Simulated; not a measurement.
# Co2C2O6, r2SCAN: a self-consistent calculation at fixed positions

Program: an electronic-structure code (development build), plane waves with its own PAW datasets. The cell is a known structure type with other elements put in, at an estimated volume. It was generated, and needn't be a real material.

## Input

Lengths are in Å, energies in eV and positions fractional. Keys for the starting density, mixing and convergence are left out.

```yaml
crystal:
  lattice:
    - [4.50699876, 0.0, 0.0]
    - [-2.25349988, 3.90317669, 0.0]
    - [0.0, -2.60211414, 4.56756863]
  atoms:
    - { symbol: Co, position: [0.0, 0.0, 0.0] }
    - { symbol: Co, position: [0.5, 0.0, 0.5] }
    - { symbol: C, position: [0.25, 0.5, 0.75] }
    - { symbol: C, position: [0.75, 0.5, 0.25] }
    - { symbol: O, position: [0.5295, 0.5, 0.75] }
    - { symbol: O, position: [0.25, 0.7795, 0.75] }
    - { symbol: O, position: [0.9705, 0.2205, 0.75] }
    - { symbol: O, position: [0.4705, 0.5, 0.25] }
    - { symbol: O, position: [0.75, 0.2205, 0.25] }
    - { symbol: O, position: [0.0295, 0.7795, 0.25] }
kpoints:
  mp_grid: { grid: [5, 5, 4], shift: [0.0, 0.5, 0.0] }
magnetization:
  spin_polarized: false
scf:
  occupations: { method: fermi_dirac }
  lower_state_search: "off"
hamiltonian:
  pseudopotentials: { kind: paw }
  xc: r2scan
total_charge: 2
basis:
  ecutwfc: 500
```

## Result

- Free energy: -14195.6708 eV per cell, -1419.5671 eV per atom (its zero depends on the PAW datasets)
- Energy extrapolated to zero smearing: -14195.6700 eV per cell
- Valence electrons: 76
- k-points at the start of the run: 33
- Spin: not polarised

Electrons near each atom are the smooth valence density's integral over a sphere (radii in Å: Co 1.39, C 1.06, O 0.95). The spheres may overlap, only waves up to 11 Å⁻¹ are summed, and the values aren't ionic charges.

| Atom | Electrons |
|---|---|
| Co 1 | 16.67 |
| Co 2 | 16.67 |
| C 3 | 6.16 |
| C 4 | 6.16 |
| O 5 | 5.96 |
| O 6 | 5.96 |
| O 7 | 5.96 |
| O 8 | 5.96 |
| O 9 | 5.96 |
| O 10 | 5.96 |

Long-wave Fourier components of the smooth valence density, as its integral over the cell times exp(-iG·r), in electrons:

| h k l | d, Å | Re | Im |
|---|---|---|---|
| 1 0 -1 | 3.391 | 15.7 | 0.00 |
| 0 1 0 | 3.391 | 15.7 | 0.00 |
| 1 -1 1 | 3.391 | 15.7 | 0.00 |
| 1 0 1 | 2.575 | 30.9 | 0.00 |
| 1 -1 -1 | 2.575 | 30.9 | 0.00 |
| 0 1 -2 | 2.575 | 30.9 | 0.00 |
| 0 0 2 | 2.284 | -2.87 | 0.00 |
| 1 1 -1 | 2.253 | 14.4 | 0.00 |
| 2 -1 0 | 2.253 | 14.4 | 0.00 |
| 1 -2 1 | 2.253 | 14.4 | 0.00 |
| 2 -1 1 | 2.021 | -14.2 | 0.00 |
| 2 -1 -1 | 2.021 | 14.2 | 0.00 |
| 1 1 0 | 2.021 | 14.2 | 0.00 |
| 1 1 -2 | 2.021 | -14.2 | 0.00 |

This state isn't known to be the ground state.
